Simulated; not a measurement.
# Mn11Y, PBE: a self-consistent calculation at fixed positions

Program: an electronic-structure code (development build), plane waves with its own PAW datasets. The cell is a crystal's, with a point defect. It was generated, and needn't be a real material.

## Input

Lengths are in Å, energies in eV and positions fractional. Keys for the starting density, mixing and convergence are left out.

```yaml
crystal:
  lattice:
    - [-0.000511, -0.000351, 4.769262]
    - [4.297198, -4.294288, 2.384486]
    - [4.299245, 4.295824, -2.385408]
  atoms:
    - { symbol: Mn, position: [0.036752, 0.370466, 0.350503] }
    - { symbol: Mn, position: [0.339812, 0.640742, 0.32218] }
    - { symbol: Mn, position: [0.000488, 0.616505, 0.642766] }
    - { symbol: Mn, position: [0.703044, 0.299006, 0.630639] }
    - { symbol: Mn, position: [0.521748, 0.452437, 0.029148] }
    - { symbol: Mn, position: [0.023408, 0.996814, 0.510996] }
    - { symbol: Mn, position: [0.019581, 0.500547, 0.978547] }
    - { symbol: Mn, position: [0.468936, 0.767209, 0.763449] }
    - { symbol: Mn, position: [0.266477, 0.214128, 0.742279] }
    - { symbol: Mn, position: [0.477581, 0.201291, 0.170348] }
    - { symbol: Mn, position: [0.702134, 0.77706, 0.234384] }
    - { symbol: "Y", position: [0.981951, 0.999942, 0.961269] }
kpoints:
  mp_grid: { grid: [4, 3, 3], shift: [0.0, 0.0, 0.0] }
magnetization:
  spin_polarized: false
scf:
  occupations: { method: fermi_dirac }
  lower_state_search: "off"
hamiltonian:
  pseudopotentials: { kind: paw }
  xc: pbe
basis:
  ecutwfc: 420
```

## Result

- Free energy: -46729.7642 eV per cell, -3894.1470 eV per atom (its zero depends on the PAW datasets)
- Energy extrapolated to zero smearing: -46729.4065 eV per cell
- Valence electrons: 176
- k-points at the start of the run: 19
- Spin: not polarised

Electrons near each atom are the smooth valence density's integral over a sphere (radii in Å: Mn 1.40, Y 1.40). The spheres may overlap, only waves up to 11 Å⁻¹ are summed, and the values aren't ionic charges.

| Atom | Electrons |
|---|---|
| Mn 1 | 14.59 |
| Mn 2 | 14.55 |
| Mn 3 | 14.64 |
| Mn 4 | 14.61 |
| Mn 5 | 15.21 |
| Mn 6 | 14.88 |
| Mn 7 | 15.07 |
| Mn 8 | 14.55 |
| Mn 9 | 14.95 |
| Mn 10 | 14.88 |
| Mn 11 | 14.53 |
| Y 12 | 9.01 |

Long-wave Fourier components of the smooth valence density, as its integral over the cell times exp(-iG·r), in electrons:

| h k l | d, Å | Re | Im |
|---|---|---|---|
| 0 0 1 | 6.077 | -1.45 | 1.51 |
| 0 1 0 | 6.075 | -25.3 | -6.21 |
| 0 1 1 | 4.298 | -5.99 | 3.23 |
| 0 1 -1 | 4.295 | -14.9 | -8.52 |
| 1 0 -1 | 4.171 | -26.5 | -9.04 |
| 1 1 0 | 4.170 | -4.23 | 1.37 |
| 1 1 -1 | 4.170 | -21.7 | 4.77 |
| 1 0 0 | 4.169 | 4.33 | -6.89 |
| 0 0 2 | 3.039 | -14.3 | -12.6 |
| 0 2 0 | 3.038 | -13.2 | -2.78 |
| 1 0 -2 | 2.994 | 13.5 | -5.39 |
| 1 -1 -1 | 2.993 | -5.43 | 1.78 |
| 1 1 1 | 2.993 | 0.22 | 9.86 |
| 1 1 -2 | 2.993 | 13.3 | 10.8 |

This state isn't known to be the ground state.
